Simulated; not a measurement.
# Cu4C4O12, PBE: a self-consistent calculation at fixed positions

Program: an electronic-structure code (development build), plane waves with its own PAW datasets. The cell is a known structure type with other elements put in, at an estimated volume. It was generated, and needn't be a real material.

## Input

Lengths are in Å, energies in eV and positions fractional. Keys for the starting density, mixing and convergence are left out.

```yaml
crystal:
  lattice:
    - [2.22772755, 3.85853845, 0.0]
    - [-4.45545713, 5.14471827, 4.27790268]
    - [2.22772755, 1.28617982, 4.27790268]
  atoms:
    - { symbol: Cu, position: [0.0, 0.0, 0.0], spin: 1.0 }
    - { symbol: Cu, position: [0.5, 0.5, 0.5], spin: 1.0 }
    - { symbol: Cu, position: [0.25, 0.25, 0.25], spin: 1.0 }
    - { symbol: Cu, position: [0.75, 0.75, 0.75], spin: 1.0 }
    - { symbol: C, position: [0.125, 0.625, 0.125] }
    - { symbol: C, position: [0.625, 0.125, 0.625] }
    - { symbol: C, position: [0.375, 0.875, 0.375] }
    - { symbol: C, position: [0.875, 0.375, 0.875] }
    - { symbol: O, position: [0.2702, 0.4798, 0.2702] }
    - { symbol: O, position: [0.7702, 0.9798, 0.7702] }
    - { symbol: O, position: [0.2702, 0.7702, 0.9798] }
    - { symbol: O, position: [0.7702, 0.2702, 0.4798] }
    - { symbol: O, position: [0.3346, 0.125, 0.625] }
    - { symbol: O, position: [0.8346, 0.625, 0.125] }
    - { symbol: O, position: [0.2298, 0.0202, 0.2298] }
    - { symbol: O, position: [0.7298, 0.5202, 0.7298] }
    - { symbol: O, position: [0.2298, 0.7298, 0.5202] }
    - { symbol: O, position: [0.7298, 0.2298, 0.0202] }
    - { symbol: O, position: [0.1654, 0.375, 0.875] }
    - { symbol: O, position: [0.6654, 0.875, 0.375] }
kpoints:
  mp_grid: { grid: [5, 3, 4], shift: [0.5, 0.0, 0.0] }
magnetization:
  spin_polarized: true
scf:
  occupations: { method: fermi_dirac }
hamiltonian:
  pseudopotentials: { kind: paw }
  xc: pbe
basis:
  ecutwfc: 420
```

## Result

- Free energy: -34297.5437 eV per cell, -1714.8772 eV per atom (its zero depends on the PAW datasets)
- Energy extrapolated to zero smearing: -34297.4224 eV per cell
- Valence electrons: 164
- k-points at the start of the run: 31
- Spin: collinear
- Total spin moment of the cell: about 3.9 μB

Electrons near each atom are the smooth valence density's integral over a sphere (radii in Å: Cu 1.40, C 1.06, O 0.95). The spheres may overlap, only waves up to 11 Å⁻¹ are summed, and the values aren't ionic charges. The spin moments are the program's own, from other spheres that don't overlap.

| Atom | Electrons | Spin moment, μB |
|---|---|---|
| Cu 1 | 19.88 | 0.63 |
| Cu 2 | 19.88 | 0.63 |
| Cu 3 | 19.88 | 0.62 |
| Cu 4 | 19.88 | 0.62 |
| C 5 | 5.90 | 0.00 |
| C 6 | 5.90 | 0.00 |
| C 7 | 5.90 | 0.00 |
| C 8 | 5.90 | 0.00 |
| O 9 | 6.04 | 0.07 |
| O 10 | 6.04 | 0.07 |
| O 11 | 6.04 | 0.07 |
| O 12 | 6.04 | 0.07 |
| O 13 | 6.04 | 0.07 |
| O 14 | 6.04 | 0.07 |
| O 15 | 6.04 | 0.07 |
| O 16 | 6.04 | 0.07 |
| O 17 | 6.04 | 0.07 |
| O 18 | 6.04 | 0.07 |
| O 19 | 6.04 | 0.07 |
| O 20 | 6.04 | 0.07 |

Long-wave Fourier components of the smooth valence density, as the integral over the cell of the density times exp(-iG·r), in electrons:

| h k l | d, Å | Re | Im |
|---|---|---|---|
| 1 2 1 | 3.307 | 41.9 | 0.00 |
| 1 -1 0 | 3.307 | 41.9 | 0.00 |
| 0 1 -1 | 3.307 | 41.9 | 0.00 |
| 0 3 1 | 2.467 | 66.3 | 0.00 |
| 1 0 -1 | 2.467 | 66.3 | 0.00 |
| 1 1 2 | 2.467 | 66.3 | 0.00 |
| 1 3 0 | 2.228 | 35.5 | 0.00 |
| 1 -2 1 | 2.228 | 35.5 | 0.00 |
| 2 1 1 | 2.228 | 35.5 | 0.00 |
| 0 2 2 | 2.139 | 3.02 | 0.00 |
| 1 4 1 | 1.976 | -29.1 | 0.00 |
| 1 -3 0 | 1.976 | 29.1 | 0.00 |
| 1 2 -1 | 1.976 | 29.1 | 0.00 |
| 1 -1 2 | 1.976 | -29.1 | 0.00 |

This state isn't known to be the ground state.
